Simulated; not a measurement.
# P2Ag2K4, a composed functional: a self-consistent calculation at fixed positions

Program: an electronic-structure code (development build), plane waves with its own PAW datasets. The cell is a slab in vacuum. It was generated, and needn't be a real material.

## Input

Lengths are in Å, energies in eV and positions fractional. Keys for the starting density, mixing and convergence are left out.

```yaml
crystal:
  lattice:
    - [6.008287, 0.0, 0.0]
    - [-0.138645, 6.375003, 0.0]
    - [0.0, 0.0, 21.88144434]
  atoms:
    - { symbol: P, position: [0.718299, 0.398029, 0.61154301] }
    - { symbol: P, position: [0.228398, 0.820329, 0.46629148] }
    - { symbol: Ag, position: [0.972314, 0.613709, 0.54039624] }
    - { symbol: Ag, position: [0.476077, 0.610665, 0.53955693] }
    - { symbol: K, position: [0.762621, 0.706677, 0.38845699] }
    - { symbol: K, position: [0.248541, 0.337699, 0.40714462] }
    - { symbol: K, position: [0.223785, 0.124382, 0.59508665] }
    - { symbol: K, position: [0.736037, 0.112818, 0.48565835] }
kpoints:
  mp_grid: { grid: [3, 3, 1], shift: [0.5, 0.0, 0.0] }
magnetization:
  spin_polarized: false
scf:
  occupations: { method: fermi_dirac }
  lower_state_search: "off"
hamiltonian:
  pseudopotentials: { kind: paw }
  xc: { exchange: r2scan, correlation: pbesol }
efield:
  axis: 3
  dipole_correction: true
basis:
  ecutwfc: 500
```

## Result

- Free energy: -22931.7713 eV per cell, -2866.4714 eV per atom (its zero depends on the PAW datasets)
- Energy extrapolated to zero smearing: -22931.6822 eV per cell
- Valence electrons: 84
- k-points at the start of the run: 5
- Spin: not polarised

Electrons near each atom are the smooth valence density's integral over a sphere (radii in Å: P 1.39, Ag 1.40, K 1.40). The spheres may overlap, only waves up to 11 Å⁻¹ are summed, and the values aren't ionic charges.

| Atom | Electrons |
|---|---|
| P 1 | 4.21 |
| P 2 | 4.34 |
| Ag 3 | 18.03 |
| Ag 4 | 18.03 |
| K 5 | 7.82 |
| K 6 | 7.82 |
| K 7 | 7.81 |
| K 8 | 7.84 |

Long-wave Fourier components of the smooth valence density, as the integral over the cell of the density times exp(-iG·r), in electrons:

| h k l | d, Å | Re | Im |
|---|---|---|---|
| 0 0 1 | 21.881 | -75.4 | 5.23 |
| 0 0 2 | 10.941 | 53.6 | -10.8 |
| 0 0 3 | 7.294 | -27.7 | 16.3 |
| 0 1 0 | 6.375 | -22.7 | 14.3 |
| 0 1 1 | 6.120 | 21.3 | -17.6 |
| 0 1 -1 | 6.120 | 20.2 | -11.1 |
| 1 0 0 | 6.007 | 0.89 | 0.32 |
| 1 0 1 | 5.793 | 1.01 | -0.40 |
| 1 0 -1 | 5.793 | -2.40 | 0.12 |
| 0 1 2 | 5.508 | -14.4 | 21.2 |
| 0 1 -2 | 5.508 | -17.2 | 7.12 |
| 0 0 4 | 5.470 | 6.68 | -21.1 |
| 1 0 2 | 5.266 | -2.37 | 0.45 |
| 1 0 -2 | 5.266 | 2.70 | -0.12 |

This state isn't known to be the ground state.
